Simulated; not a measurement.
# O6W2, a composed functional: a self-consistent calculation at fixed positions

Program: an electronic-structure code (development build), plane waves with its own PAW datasets. The cell is strained, with displaced atoms. It was generated, and needn't be a real material.

## Input

Lengths are in Å, energies in eV and positions fractional. Keys for the starting density, mixing and convergence are left out.

```yaml
crystal:
  lattice:
    - [5.59143783, -0.06081703, -0.03537933]
    - [-0.06081703, 5.59048905, -0.0215197]
    - [-0.02383872, -0.01450005, 3.76871481]
  atoms:
    - { symbol: O, position: [0.23985961, 0.25271892, 0.46844395] }
    - { symbol: O, position: [0.74574057, 0.75129373, 0.52973684] }
    - { symbol: W, position: [0.24678568, 0.26361551, 0.92027254] }
    - { symbol: W, position: [0.75590317, 0.75871915, 0.07200929] }
    - { symbol: O, position: [0.00639919, 0.00036875, 0.0065001] }
    - { symbol: O, position: [0.50984297, 0.99548737, 0.00676196] }
    - { symbol: O, position: [0.50957341, 0.49645018, 0.00168347] }
    - { symbol: O, position: [0.99543899, 0.50601045, 0.99366015] }
kpoints:
  mp_grid: { grid: [2, 2, 3], shift: [0, 0, 0] }
magnetization:
  spin_polarized: false
scf:
  occupations: { method: fermi_dirac }
hamiltonian:
  pseudopotentials: { kind: paw }
  xc: { exchange: pbesol, correlation: pbesol, exx: { coeff: 0.347 } }
basis:
  ecutwfc: 420
```

## Result

The hybrid ran on the mesh above. Its free energy and density were then corrected to a 3×3×5 mesh, by adding the change that a PBEsol run showed between the two meshes.

- Free energy: -23987.8887 eV per cell, -2998.4861 eV per atom (its zero depends on the PAW datasets)
- Valence electrons: 64
- k-points at the start of the run: 8
- Spin: not polarised

Electrons near each atom are the smooth valence density's integral over a sphere (radii in Å: O 0.95, W 1.40). The spheres may overlap, only waves up to 11 Å⁻¹ are summed, and the values aren't ionic charges.

| Atom | Electrons |
|---|---|
| O 1 | 5.92 |
| O 2 | 5.91 |
| W 3 | 13.07 |
| W 4 | 13.24 |
| O 5 | 5.76 |
| O 6 | 5.69 |
| O 7 | 5.74 |
| O 8 | 5.73 |

Long-wave Fourier components of the smooth valence density, as its integral over the cell times exp(-iG·r), in electrons:

| h k l | d, Å | Re | Im |
|---|---|---|---|
| 1 0 0 | 5.590 | 0.81 | 0.67 |
| 0 1 0 | 5.589 | -0.36 | 0.30 |
| 1 -1 0 | 3.996 | 28.0 | 1.24 |
| 1 1 0 | 3.910 | -27.6 | 0.88 |
| 0 0 1 | 3.768 | 25.5 | 0.04 |
| 1 0 -1 | 3.143 | -4.81 | 0.51 |
| 0 1 -1 | 3.136 | -5.13 | 1.33 |
| 0 1 1 | 3.113 | 4.80 | -0.63 |
| 1 0 1 | 3.106 | 5.17 | 0.76 |
| 2 0 0 | 2.795 | -4.28 | -1.71 |
| 0 2 0 | 2.795 | -4.15 | 2.18 |
| 1 -1 -1 | 2.747 | 3.06 | -0.17 |
| 1 -1 1 | 2.737 | 2.61 | -0.13 |
| 1 1 -1 | 2.733 | -2.77 | 1.44 |

This state isn't known to be the ground state.
